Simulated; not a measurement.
# F8Zn2Sr2Te, r2SCAN: a self-consistent calculation at fixed positions

Program: an electronic-structure code (development build), plane waves with its own PAW datasets. The cell is a crystal's, with a point defect. It was generated, and needn't be a real material.

## Input

Lengths are in Å, energies in eV and positions fractional. Keys for the starting density, mixing and convergence are left out.

```yaml
crystal:
  lattice:
    - [0.092899, 5.674592, -0.009739]
    - [6.033317, 0.092899, -0.091046]
    - [3.160513, 2.894164, -6.489754]
  atoms:
    - { symbol: F, position: [0.231101, 0.326006, 0.834271] }
    - { symbol: F, position: [0.072862, 0.194759, 0.334419] }
    - { symbol: F, position: [0.933649, 0.841002, 0.836142] }
    - { symbol: F, position: [0.596094, 0.479269, 0.335859] }
    - { symbol: F, position: [0.521949, 0.931201, 0.662848] }
    - { symbol: F, position: [0.672783, 0.066616, 0.165148] }
    - { symbol: F, position: [0.809387, 0.406617, 0.664191] }
    - { symbol: F, position: [0.163548, 0.766081, 0.164443] }
    - { symbol: Zn, position: [0.00018, 0.996216, 0.999983] }
    - { symbol: Zn, position: [0.7491, 0.241431, 0.505484] }
    - { symbol: Sr, position: [0.495885, 0.506381, 0.000293] }
    - { symbol: Sr, position: [0.256229, 0.747864, 0.495655] }
    - { symbol: Te, position: [0.860031, 0.992563, 0.328141] }
kpoints:
  mp_grid: { grid: [4, 4, 3], shift: [0.5, 0.0, 0.5] }
magnetization:
  spin_polarized: false
scf:
  occupations: { method: fermi_dirac }
  lower_state_search: "off"
hamiltonian:
  pseudopotentials: { kind: paw }
  xc: r2scan
total_charge: 2
basis:
  ecutwfc: 500
```

## Result

- Free energy: -27251.6441 eV per cell, -2096.2803 eV per atom (its zero depends on the PAW datasets)
- Energy extrapolated to zero smearing: -27251.5195 eV per cell
- Valence electrons: 114
- k-points at the start of the run: 24
- Spin: not polarised

Electrons near each atom are the smooth valence density's integral over a sphere (radii in Å: F 0.96, Zn 1.40, Sr 1.40, Te 1.40). The spheres may overlap, only waves up to 11 Å⁻¹ are summed, and the values aren't ionic charges.

| Atom | Electrons |
|---|---|
| F 1 | 6.67 |
| F 2 | 6.89 |
| F 3 | 6.67 |
| F 4 | 6.69 |
| F 5 | 6.69 |
| F 6 | 6.83 |
| F 7 | 6.67 |
| F 8 | 6.70 |
| Zn 9 | 11.65 |
| Zn 10 | 11.85 |
| Sr 11 | 7.82 |
| Sr 12 | 7.87 |
| Te 13 | 14.92 |

Long-wave Fourier components of the smooth valence density, as its integral over the cell times exp(-iG·r), in electrons:

| h k l | d, Å | Re | Im |
|---|---|---|---|
| 0 0 1 | 6.437 | -6.47 | -11.6 |
| 0 1 1 | 5.524 | 1.72 | -3.39 |
| 0 1 0 | 5.398 | 19.6 | -6.11 |
| 1 0 1 | 5.196 | 11.7 | -19.4 |
| 1 0 0 | 5.186 | 14.4 | 16.9 |
| 1 1 1 | 4.198 | 4.49 | -10.3 |
| 1 -1 0 | 4.067 | 7.02 | 9.24 |
| 1 1 2 | 3.554 | 19.0 | 0.21 |
| 0 1 2 | 3.547 | 3.61 | -1.32 |
| 1 1 0 | 3.480 | 35.4 | 9.20 |
| 1 -1 -1 | 3.468 | 19.4 | 1.56 |
| 0 1 -1 | 3.447 | 3.76 | 19.0 |
| 1 0 2 | 3.427 | 0.17 | 11.3 |
| 1 0 -1 | 3.418 | 1.00 | -8.62 |

This state isn't known to be the ground state.
